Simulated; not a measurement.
# Lu2H4, PBE: a self-consistent calculation at fixed positions

Program: an electronic-structure code (development build), plane waves with its own PAW datasets. The cell is strained, with displaced atoms. It was generated, and needn't be a real material.

## Input

Lengths are in Å, energies in eV and positions fractional. Keys for the starting density, mixing and convergence are left out.

```yaml
crystal:
  lattice:
    - [-2.401871, -0.059995, 2.430978]
    - [2.493087, -0.005472, 2.522194]
    - [0.054523, 5.288739, -0.065467]
  atoms:
    - { symbol: Lu, position: [0.011734, 0.026727, 0.999949] }
    - { symbol: Lu, position: [0.489913, 0.495772, 0.496492] }
    - { symbol: H, position: [0.012334, 0.493768, 0.244959] }
    - { symbol: H, position: [0.501066, 0.005627, 0.73891] }
    - { symbol: H, position: [0.011114, 0.523319, 0.757754] }
    - { symbol: H, position: [0.466733, 0.002453, 0.24384] }
kpoints:
  mp_grid: { grid: [5, 5, 4], shift: [0.0, 0.0, 0.0] }
magnetization:
  spin_polarized: false
scf:
  occupations: { method: cold, width: 0.0206 }
  lower_state_search: "off"
hamiltonian:
  pseudopotentials: { kind: paw }
  xc: pbe
basis:
  ecutwfc: 420
```

## Result

- Free energy: -29532.0374 eV per cell, -4922.0062 eV per atom (its zero depends on the PAW datasets)
- Energy extrapolated to zero smearing: -29532.0373 eV per cell
- Valence electrons: 54
- k-points at the start of the run: 51
- Spin: not polarised

Electrons near each atom are the smooth valence density's integral over a sphere (radii in Å: Lu 1.40, H 0.66). The spheres may overlap, only waves up to 11 Å⁻¹ are summed, and the values aren't ionic charges.

| Atom | Electrons |
|---|---|
| Lu 1 | 22.97 |
| Lu 2 | 22.94 |
| H 3 | 0.71 |
| H 4 | 0.70 |
| H 5 | 0.70 |
| H 6 | 0.71 |

Long-wave Fourier components of the smooth valence density, as its integral over the cell times exp(-iG·r), in electrons:

| h k l | d, Å | Re | Im |
|---|---|---|---|
| 0 0 1 | 5.286 | 0.05 | -0.47 |
| 0 1 0 | 3.546 | -0.24 | -3.61 |
| 1 0 0 | 3.416 | 0.01 | -2.83 |
| 0 1 -1 | 2.949 | 33.8 | -2.77 |
| 0 1 1 | 2.941 | 33.4 | -1.99 |
| 1 0 -1 | 2.914 | 33.9 | -0.55 |
| 1 0 1 | 2.826 | 32.8 | 0.17 |
| 0 0 2 | 2.643 | 29.1 | 0.59 |
| 1 1 0 | 2.475 | 27.4 | -2.21 |
| 1 -1 0 | 2.446 | 27.5 | 1.84 |
| 1 1 -1 | 2.264 | -0.16 | -4.34 |
| 1 -1 -1 | 2.239 | -0.09 | 1.12 |
| 1 1 1 | 2.219 | -0.58 | -4.84 |
| 1 -1 1 | 2.201 | -0.07 | 0.48 |

This state isn't known to be the ground state.
